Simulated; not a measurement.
# Tl2MnSnSe4, PBE: a self-consistent calculation at fixed positions

Program: an electronic-structure code (development build), plane waves with its own PAW datasets. The cell is a known structure type with other elements put in, then strained and with its atoms displaced. It was generated, and needn't be a real material.

## Input

Lengths are in Å, energies in eV and positions fractional. Keys for the starting density, mixing and convergence are left out.

```yaml
crystal:
  lattice:
    - [-4.024284, 4.009818, 3.373881]
    - [4.016955, -4.015812, 3.372295]
    - [4.018617, 4.010146, -3.381007]
  atoms:
    - { symbol: Tl, position: [0.467426, 0.98542, 0.482413] }
    - { symbol: Tl, position: [0.012292, 0.475165, 0.522042] }
    - { symbol: Mn, position: [0.436013, 0.441476, 0.982441] }
    - { symbol: Sn, position: [0.06572, 0.031851, 0.023362] }
    - { symbol: Se, position: [0.402427, 0.402534, 0.32505] }
    - { symbol: Se, position: [0.538263, 0.872534, 0.964615] }
    - { symbol: Se, position: [0.065332, 0.087717, 0.617991] }
    - { symbol: Se, position: [0.944623, 0.608804, 0.024532] }
kpoints:
  mp_grid: { grid: [4, 4, 3], shift: [0.0, 0.5, 0.0] }
magnetization:
  spin_polarized: false
scf:
  occupations: { method: cold, width: 0.1683 }
  lower_state_search: "off"
hamiltonian:
  pseudopotentials: { kind: paw }
  xc: pbe
basis:
  ecutwfc: 420
```

## Result

- Free energy: -54686.4573 eV per cell, -6835.8072 eV per atom (its zero depends on the PAW datasets)
- Energy extrapolated to zero smearing: -54686.4488 eV per cell
- Valence electrons: 119
- k-points at the start of the run: 24
- Spin: not polarised

Electrons near each atom are the smooth valence density's integral over a sphere (radii in Å: Tl 1.40, Mn 1.40, Sn 1.40, Se 1.40). The spheres may overlap, only waves up to 11 Å⁻¹ are summed, and the values aren't ionic charges.

| Atom | Electrons |
|---|---|
| Tl 1 | 11.16 |
| Tl 2 | 11.19 |
| Mn 3 | 14.29 |
| Sn 4 | 12.48 |
| Se 5 | 15.29 |
| Se 6 | 14.83 |
| Se 7 | 14.97 |
| Se 8 | 14.92 |

Long-wave Fourier components of the smooth valence density, as its integral over the cell times exp(-iG·r), in electrons:

| h k l | d, Å | Re | Im |
|---|---|---|---|
| 1 -1 0 | 5.681 | 17.6 | 1.34 |
| 0 0 1 | 5.673 | 14.7 | -2.01 |
| 1 0 -1 | 5.172 | -2.81 | -4.47 |
| 0 1 -1 | 5.167 | -3.57 | 4.72 |
| 0 1 0 | 5.161 | -1.70 | -4.04 |
| 1 0 0 | 5.158 | -0.59 | -17.9 |
| 1 -1 -1 | 4.018 | 17.2 | -0.52 |
| 1 -1 1 | 4.010 | 5.01 | -7.56 |
| 1 1 -1 | 3.373 | -13.7 | 5.28 |
| 2 -1 -1 | 3.174 | -2.21 | -43.0 |
| 1 0 -2 | 3.173 | 3.53 | 33.7 |
| 1 -2 0 | 3.171 | -1.34 | 36.2 |
| 1 -2 1 | 3.170 | -1.75 | 34.0 |
| 0 1 -2 | 3.170 | 5.42 | 23.7 |

This state isn't known to be the ground state.
